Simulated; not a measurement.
# Mo2Te4, PBE: a self-consistent calculation at fixed positions

Program: an electronic-structure code (development build), plane waves with its own PAW datasets. The cell is strained, with displaced atoms. It was generated, and needn't be a real material.

## Input

Lengths are in Å, energies in eV and positions fractional. Keys for the starting density, mixing and convergence are left out.

```yaml
crystal:
  lattice:
    - [1.803518, 3.151101, -0.016343]
    - [-1.778595, 3.136712, -0.048076]
    - [0.126036, -0.147721, 14.515651]
  atoms:
    - { symbol: Mo, position: [0.333611, 0.31949, 0.245997] }
    - { symbol: Mo, position: [0.651735, 0.668645, 0.753522] }
    - { symbol: Te, position: [0.300185, 0.357394, 0.606412] }
    - { symbol: Te, position: [0.685729, 0.753011, 0.135324] }
    - { symbol: Te, position: [0.28732, 0.339714, 0.877774] }
    - { symbol: Te, position: [0.625061, 0.716624, 0.363258] }
kpoints:
  mp_grid: { grid: [6, 6, 2], shift: [0.5, 0.0, 0.0] }
magnetization:
  spin_polarized: false
scf:
  occupations: { method: fermi_dirac }
  lower_state_search: "off"
hamiltonian:
  pseudopotentials: { kind: paw }
  xc: pbe
basis:
  ecutwfc: 420
```

## Result

- Free energy: -37831.5665 eV per cell, -6305.2611 eV per atom (its zero depends on the PAW datasets)
- Energy extrapolated to zero smearing: -37831.5531 eV per cell
- Valence electrons: 92
- k-points at the start of the run: 36
- Spin: not polarised

Electrons near each atom are the smooth valence density's integral over a sphere (radii in Å: Mo 1.40, Te 1.40). The spheres may overlap, only waves up to 11 Å⁻¹ are summed, and the values aren't ionic charges.

| Atom | Electrons |
|---|---|
| Mo 1 | 12.95 |
| Mo 2 | 12.40 |
| Te 3 | 14.00 |
| Te 4 | 14.38 |
| Te 5 | 14.17 |
| Te 6 | 14.25 |

Long-wave Fourier components of the smooth valence density, as its integral over the cell times exp(-iG·r), in electrons:

| h k l | d, Å | Re | Im |
|---|---|---|---|
| 0 0 1 | 14.512 | -0.27 | -3.01 |
| 0 0 2 | 7.256 | -25.1 | 0.27 |
| 0 0 3 | 4.837 | -4.49 | 7.10 |
| 0 0 4 | 3.628 | -23.1 | -4.41 |
| 1 1 0 | 3.143 | -34.7 | 2.65 |
| 1 0 0 | 3.123 | -24.7 | -3.30 |
| 0 1 0 | 3.101 | -20.3 | 3.08 |
| 1 1 -1 | 3.085 | 1.53 | -2.43 |
| 1 1 1 | 3.059 | -8.25 | 5.47 |
| 1 0 1 | 3.057 | 13.0 | 5.82 |
| 1 0 -1 | 3.050 | -8.11 | -2.25 |
| 0 1 -1 | 3.048 | -8.22 | 6.54 |
| 0 1 1 | 3.017 | 12.6 | -6.07 |
| 1 1 -2 | 2.906 | 2.22 | 2.06 |

This state isn't known to be the ground state.
